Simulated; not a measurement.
# NiO2H2Ag, PBE: a self-consistent calculation at fixed positions

Program: an electronic-structure code (development build), plane waves with its own PAW datasets. The cell is a crystal's, with a point defect. It was generated, and needn't be a real material.

## Input

Lengths are in Å, energies in eV and positions fractional. Keys for the starting density, mixing and convergence are left out.

```yaml
crystal:
  lattice:
    - [3.583614, -0.094974, 0.033499]
    - [-1.874057, 3.295205, 0.043243]
    - [0.049346, 0.102045, 5.130252]
  atoms:
    - { symbol: Ni, position: [0.996252, 0.994902, 0.000211] }
    - { symbol: O, position: [0.330603, 0.673208, 0.216718] }
    - { symbol: O, position: [0.670242, 0.338032, 0.783901] }
    - { symbol: H, position: [0.333283, 0.670837, 0.457455] }
    - { symbol: H, position: [0.675832, 0.349016, 0.543409] }
    - { symbol: Ag, position: [0.818072, 0.91647, 0.510787] }
kpoints:
  mp_grid: { grid: [6, 6, 4], shift: [0.0, 0.0, 0.0] }
magnetization:
  spin_polarized: false
scf:
  occupations: { method: fermi_dirac, width: 0.1091 }
  lower_state_search: "off"
hamiltonian:
  pseudopotentials: { kind: paw }
  xc: pbe
basis:
  ecutwfc: 420
```

## Result

- Free energy: -14590.3224 eV per cell, -2431.7204 eV per atom (its zero depends on the PAW datasets)
- Energy extrapolated to zero smearing: -14590.2316 eV per cell
- Valence electrons: 51
- k-points at the start of the run: 76
- Spin: not polarised

Electrons near each atom are the smooth valence density's integral over a sphere (radii in Å: Ni 1.38, O 0.95, H 0.66, Ag 1.40). The spheres may overlap, only waves up to 11 Å⁻¹ are summed, and the values aren't ionic charges.

| Atom | Electrons |
|---|---|
| Ni 1 | 17.06 |
| O 2 | 5.53 |
| O 3 | 5.51 |
| H 4 | 0.79 |
| H 5 | 0.68 |
| Ag 6 | 18.38 |

Long-wave Fourier components of the smooth valence density, as its integral over the cell times exp(-iG·r), in electrons:

| h k l | d, Å | Re | Im |
|---|---|---|---|
| 0 0 1 | 5.127 | 0.68 | 1.07 |
| 0 1 0 | 3.243 | 20.3 | 7.34 |
| 1 -1 0 | 3.206 | 19.3 | 7.39 |
| 1 0 0 | 3.067 | 14.2 | 12.0 |
| 0 1 1 | 2.790 | 9.34 | -5.17 |
| 1 -1 -1 | 2.719 | -3.61 | -7.81 |
| 1 -1 1 | 2.717 | 9.59 | -6.06 |
| 0 1 -1 | 2.693 | -4.24 | -5.87 |
| 1 0 1 | 2.675 | -0.18 | -9.87 |
| 1 0 -1 | 2.591 | 15.3 | -10.2 |
| 0 0 2 | 2.563 | 17.0 | -1.50 |
| 0 1 2 | 2.050 | 23.1 | 3.53 |
| 1 -1 -2 | 2.003 | 17.5 | 5.80 |
| 1 0 2 | 2.002 | 15.5 | 7.46 |

This state isn't known to be the ground state.
